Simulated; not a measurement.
# GeP, PBE with spin-orbit coupling: a self-consistent calculation at fixed positions

Program: an electronic-structure code (development build), plane waves with its own PAW datasets. The cell is a known structure type with other elements put in, at an estimated volume, with no exact symmetry. It was generated, and needn't be a real material.

## Input

Lengths are in Å, energies in eV and positions fractional. Keys for the starting density, mixing and convergence are left out.

```yaml
crystal:
  lattice:
    - [0.08970057, 3.56486767, -0.0339458]
    - [3.50039468, 0.08970057, -0.01637236]
    - [1.80778995, 1.85370284, -2.73782819]
  atoms:
    - { symbol: Ge, position: [0.936488, 0.001547, 0.953601] }
    - { symbol: P, position: [0.399123, 0.393369, 0.161978] }
kpoints:
  mp_grid: { grid: [6, 6, 7], shift: [0.5, 0.0, 0.5] }
magnetization:
  noncollinear: true
  spin_orbit: true
scf:
  occupations: { method: fermi_dirac }
hamiltonian:
  pseudopotentials: { kind: paw_fr }
  xc: pbe
basis:
  ecutwfc: 420
```

## Result

- Free energy: -5050.2537 eV per cell, -2525.1269 eV per atom (its zero depends on the PAW datasets)
- Energy extrapolated to zero smearing: -5050.2473 eV per cell
- Valence electrons: 19
- k-points at the start of the run: 126
- Spin: spinor wavefunctions, with every site's spin moment under 0.01 μB

Electrons near each atom are the smooth valence density's integral over a sphere (radii in Å: Ge 1.40, P 1.39). The spheres may overlap, only waves up to 11 Å⁻¹ are summed, and the values aren't ionic charges.

| Atom | Electrons |
|---|---|
| Ge 1 | 13.25 |
| P 2 | 4.82 |

Long-wave Fourier components of the smooth valence density, as its integral over the cell times exp(-iG·r), in electrons:

| h k l | d, Å | Re | Im |
|---|---|---|---|
| 1 0 1 | 3.003 | 5.80 | 6.80 |
| 1 0 0 | 2.951 | 7.41 | 2.69 |
| 0 1 1 | 2.951 | 7.56 | 3.25 |
| 0 1 0 | 2.928 | 8.19 | -1.14 |
| 0 0 1 | 2.712 | 9.44 | 1.38 |
| 1 1 1 | 2.561 | 7.93 | 5.85 |
| 1 -1 0 | 2.434 | 8.76 | 3.32 |
| 1 1 2 | 1.881 | 3.98 | 5.62 |
| 1 1 0 | 1.844 | 6.31 | 2.67 |
| 1 -1 1 | 1.818 | 5.13 | 4.28 |
| 1 -1 -1 | 1.805 | 6.62 | 0.81 |
| 2 0 1 | 1.780 | 3.08 | 5.88 |
| 0 2 1 | 1.748 | 6.25 | 1.74 |
| 1 0 2 | 1.625 | 3.39 | 4.93 |

This state isn't known to be the ground state.
